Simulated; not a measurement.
# Zn8Ag2Mo2, PBEsol: a self-consistent calculation at fixed positions

Program: an electronic-structure code (development build), plane waves with its own PAW datasets. The cell is a stack of two films. It was generated, and needn't be a real material.

## Input

Lengths are in Å, energies in eV and positions fractional. Keys for the starting density, mixing and convergence are left out.

```yaml
crystal:
  lattice:
    - [3.984071, 0.037573, 0.137315]
    - [-0.02699, -2.887297, 0.019699]
    - [0.560417, -0.111921, 16.59102]
  atoms:
    - { symbol: Zn, position: [0.02351, 0.837594, 0.070081] }
    - { symbol: Zn, position: [0.005676, 0.297736, 0.19425] }
    - { symbol: Zn, position: [0.000862, 0.848475, 0.370711] }
    - { symbol: Zn, position: [0.049692, 0.349965, 0.51949] }
    - { symbol: Zn, position: [0.535209, 0.445852, 0.078487] }
    - { symbol: Zn, position: [0.496535, 0.939914, 0.244693] }
    - { symbol: Zn, position: [0.543158, 0.350375, 0.422161] }
    - { symbol: Zn, position: [0.497752, 0.841423, 0.549682] }
    - { symbol: Ag, position: [0.535563, 0.108253, 0.770506] }
    - { symbol: Ag, position: [0.664623, 0.301765, 0.946704] }
    - { symbol: Mo, position: [0.125465, 0.807927, 0.681874] }
    - { symbol: Mo, position: [0.099438, 0.840059, 0.869122] }
kpoints:
  mp_grid: { grid: [5, 6, 1], shift: [0.0, 0.0, 0.5] }
magnetization:
  spin_polarized: false
scf:
  occupations: { method: fermi_dirac, width: 0.0192 }
  lower_state_search: "off"
hamiltonian:
  pseudopotentials: { kind: paw }
  xc: pbesol
basis:
  ecutwfc: 420
```

## Result

- Free energy: -51078.9350 eV per cell, -4256.5779 eV per atom (its zero depends on the PAW datasets)
- Energy extrapolated to zero smearing: -51078.9317 eV per cell
- Valence electrons: 162
- k-points at the start of the run: 16
- Spin: not polarised

Electrons near each atom are the smooth valence density's integral over a sphere (radii in Å: Zn 1.40, Ag 1.40, Mo 1.40). The spheres may overlap, only waves up to 11 Å⁻¹ are summed, and the values aren't ionic charges.

| Atom | Electrons |
|---|---|
| Zn 1 | 11.58 |
| Zn 2 | 11.44 |
| Zn 3 | 11.24 |
| Zn 4 | 11.51 |
| Zn 5 | 11.74 |
| Zn 6 | 11.25 |
| Zn 7 | 11.52 |
| Zn 8 | 11.58 |
| Ag 9 | 18.41 |
| Ag 10 | 18.42 |
| Mo 11 | 12.47 |
| Mo 12 | 12.62 |

Long-wave Fourier components of the smooth valence density, as its integral over the cell times exp(-iG·r), in electrons:

| h k l | d, Å | Re | Im |
|---|---|---|---|
| 0 0 1 | 16.561 | 7.71 | 4.58 |
| 0 0 2 | 8.280 | 6.77 | 3.84 |
| 0 0 3 | 5.520 | -11.2 | -7.50 |
| 0 0 4 | 4.140 | 9.28 | 2.19 |
| 1 0 0 | 3.977 | -7.28 | 2.99 |
| 1 0 1 | 3.928 | 2.97 | 4.39 |
| 1 0 -1 | 3.808 | -5.76 | 20.8 |
| 1 0 2 | 3.684 | -8.90 | 5.25 |
| 1 0 -2 | 3.493 | 11.6 | 15.2 |
| 1 0 3 | 3.337 | -0.01 | 9.05 |
| 0 0 5 | 3.312 | -2.25 | 8.10 |
| 1 0 -3 | 3.127 | 2.20 | 2.52 |
| 1 0 4 | 2.971 | -32.1 | 12.6 |
| 0 1 0 | 2.887 | 13.4 | -6.54 |

This state isn't known to be the ground state.
